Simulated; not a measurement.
# PrNi2Si2, PBE: a self-consistent calculation at fixed positions

Program: an electronic-structure code (development build), plane waves with its own PAW datasets. The cell is strained, with displaced atoms. It was generated, and needn't be a real material.

## Input

Lengths are in Å, energies in eV and positions fractional. Keys for the starting density, mixing and convergence are left out.

```yaml
crystal:
  lattice:
    - [-0.021353, 4.029715, -0.008569]
    - [4.051273, -0.021353, 0.051303]
    - [1.953931, 2.014375, -4.769918]
  atoms:
    - { symbol: Pr, position: [0.031725, 0.000157, 0.998184] }
    - { symbol: Ni, position: [0.767619, 0.263861, 0.497733] }
    - { symbol: Ni, position: [0.228436, 0.728623, 0.49138] }
    - { symbol: Si, position: [0.377871, 0.356936, 0.2575] }
    - { symbol: Si, position: [0.632079, 0.613294, 0.745628] }
kpoints:
  mp_grid: { grid: [5, 5, 4], shift: [0.0, 0.5, 0.0] }
magnetization:
  spin_polarized: false
scf:
  occupations: { method: fermi_dirac }
  lower_state_search: "off"
hamiltonian:
  pseudopotentials: { kind: paw }
  xc: pbe
basis:
  ecutwfc: 420
```

## Result

- Free energy: -19889.0846 eV per cell, -3977.8169 eV per atom (its zero depends on the PAW datasets)
- Energy extrapolated to zero smearing: -19888.8739 eV per cell
- Valence electrons: 57
- k-points at the start of the run: 51
- Spin: not polarised

Electrons near each atom are the smooth valence density's integral over a sphere (radii in Å: Pr 1.40, Ni 1.38, Si 1.40). The spheres may overlap, only waves up to 11 Å⁻¹ are summed, and the values aren't ionic charges.

| Atom | Electrons |
|---|---|
| Pr 1 | 10.47 |
| Ni 2 | 17.96 |
| Ni 3 | 17.97 |
| Si 4 | 3.72 |
| Si 5 | 3.72 |

Long-wave Fourier components of the smooth valence density, as its integral over the cell times exp(-iG·r), in electrons:

| h k l | d, Å | Re | Im |
|---|---|---|---|
| 0 0 1 | 4.790 | -23.1 | -0.99 |
| 0 1 0 | 3.765 | 1.54 | -0.33 |
| 1 0 1 | 3.720 | 0.42 | -1.48 |
| 1 0 0 | 3.709 | 8.31 | -1.33 |
| 0 1 1 | 3.697 | 8.68 | 0.08 |
| 1 -1 0 | 2.872 | -19.7 | -0.98 |
| 1 1 1 | 2.842 | -18.8 | -2.66 |
| 0 1 -1 | 2.539 | 7.33 | 0.01 |
| 1 0 2 | 2.508 | 8.86 | -0.44 |
| 1 0 -1 | 2.498 | 2.23 | -0.82 |
| 1 -1 1 | 2.486 | 28.4 | -0.15 |
| 0 1 2 | 2.477 | 1.09 | -0.19 |
| 1 1 0 | 2.460 | 27.5 | 0.09 |
| 1 -1 -1 | 2.441 | 27.9 | -1.88 |

This state isn't known to be the ground state.
